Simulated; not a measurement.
# Br4Zn8O4, PBE: a self-consistent calculation at fixed positions

Program: an electronic-structure code (development build), plane waves with its own PAW datasets. The cell is a known structure type with other elements put in, then strained and with its atoms displaced. It was generated, and needn't be a real material.

## Input

Lengths are in Å, energies in eV and positions fractional. Keys for the starting density, mixing and convergence are left out.

```yaml
crystal:
  lattice:
    - [6.169965, 0.024625, 0.136723]
    - [0.030277, 7.72512, -0.086476]
    - [0.13391, -0.068887, 6.116908]
  atoms:
    - { symbol: Br, position: [0.420925, 0.376888, 0.383447] }
    - { symbol: Br, position: [0.578007, 0.626729, 0.887514] }
    - { symbol: Br, position: [0.092989, 0.888183, 0.883719] }
    - { symbol: Br, position: [0.916975, 0.113014, 0.355194] }
    - { symbol: Zn, position: [0.618403, 0.679628, 0.330973] }
    - { symbol: Zn, position: [0.358618, 0.327322, 0.84282] }
    - { symbol: Zn, position: [0.857589, 0.177279, 0.859293] }
    - { symbol: Zn, position: [0.123704, 0.83801, 0.342434] }
    - { symbol: Zn, position: [0.48831, 0.978781, 0.659231] }
    - { symbol: Zn, position: [0.519403, 0.036726, 0.160964] }
    - { symbol: Zn, position: [0.006072, 0.469297, 0.155901] }
    - { symbol: Zn, position: [0.971267, 0.531308, 0.65807] }
    - { symbol: O, position: [0.436516, 0.87124, 0.359075] }
    - { symbol: O, position: [0.560463, 0.126037, 0.883797] }
    - { symbol: O, position: [0.079945, 0.36744, 0.872449] }
    - { symbol: O, position: [0.935793, 0.620095, 0.365777] }
kpoints:
  mp_grid: { grid: [3, 3, 3], shift: [0.5, 0.0, 0.0] }
magnetization:
  spin_polarized: false
scf:
  occupations: { method: fermi_dirac }
  lower_state_search: "off"
hamiltonian:
  pseudopotentials: { kind: paw }
  xc: pbe
basis:
  ecutwfc: 420
```

## Result

- Free energy: -39954.3743 eV per cell, -2497.1484 eV per atom (its zero depends on the PAW datasets)
- Energy extrapolated to zero smearing: -39954.2975 eV per cell
- Valence electrons: 148
- k-points at the start of the run: 14
- Spin: not polarised

Electrons near each atom are the smooth valence density's integral over a sphere (radii in Å: Br 1.40, Zn 1.40, O 0.95). The spheres may overlap, only waves up to 11 Å⁻¹ are summed, and the values aren't ionic charges.

| Atom | Electrons |
|---|---|
| Br 1 | 6.08 |
| Br 2 | 6.05 |
| Br 3 | 6.08 |
| Br 4 | 6.12 |
| Zn 5 | 11.52 |
| Zn 6 | 11.79 |
| Zn 7 | 11.47 |
| Zn 8 | 11.38 |
| Zn 9 | 11.52 |
| Zn 10 | 11.76 |
| Zn 11 | 11.84 |
| Zn 12 | 11.36 |
| O 13 | 5.74 |
| O 14 | 5.77 |
| O 15 | 5.76 |
| O 16 | 5.73 |

Long-wave Fourier components of the smooth valence density, as its integral over the cell times exp(-iG·r), in electrons:

| h k l | d, Å | Re | Im |
|---|---|---|---|
| 0 1 0 | 7.723 | 1.41 | -1.50 |
| 1 0 0 | 6.165 | -1.00 | 0.90 |
| 0 0 1 | 6.111 | 3.22 | -2.59 |
| 0 1 -1 | 4.846 | -25.0 | -23.4 |
| 1 1 0 | 4.839 | -28.2 | -0.47 |
| 1 -1 0 | 4.798 | -27.3 | -0.47 |
| 0 1 1 | 4.740 | 25.3 | -26.3 |
| 1 0 1 | 4.439 | 1.68 | 0.34 |
| 1 0 -1 | 4.247 | -1.15 | 0.94 |
| 1 -1 1 | 3.866 | -6.89 | 9.84 |
| 0 2 0 | 3.862 | 14.5 | -0.32 |
| 1 1 1 | 3.832 | -8.08 | 5.53 |
| 1 1 -1 | 3.756 | 9.02 | 9.46 |
| 1 -1 -1 | 3.688 | 5.59 | 10.3 |

This state isn't known to be the ground state.
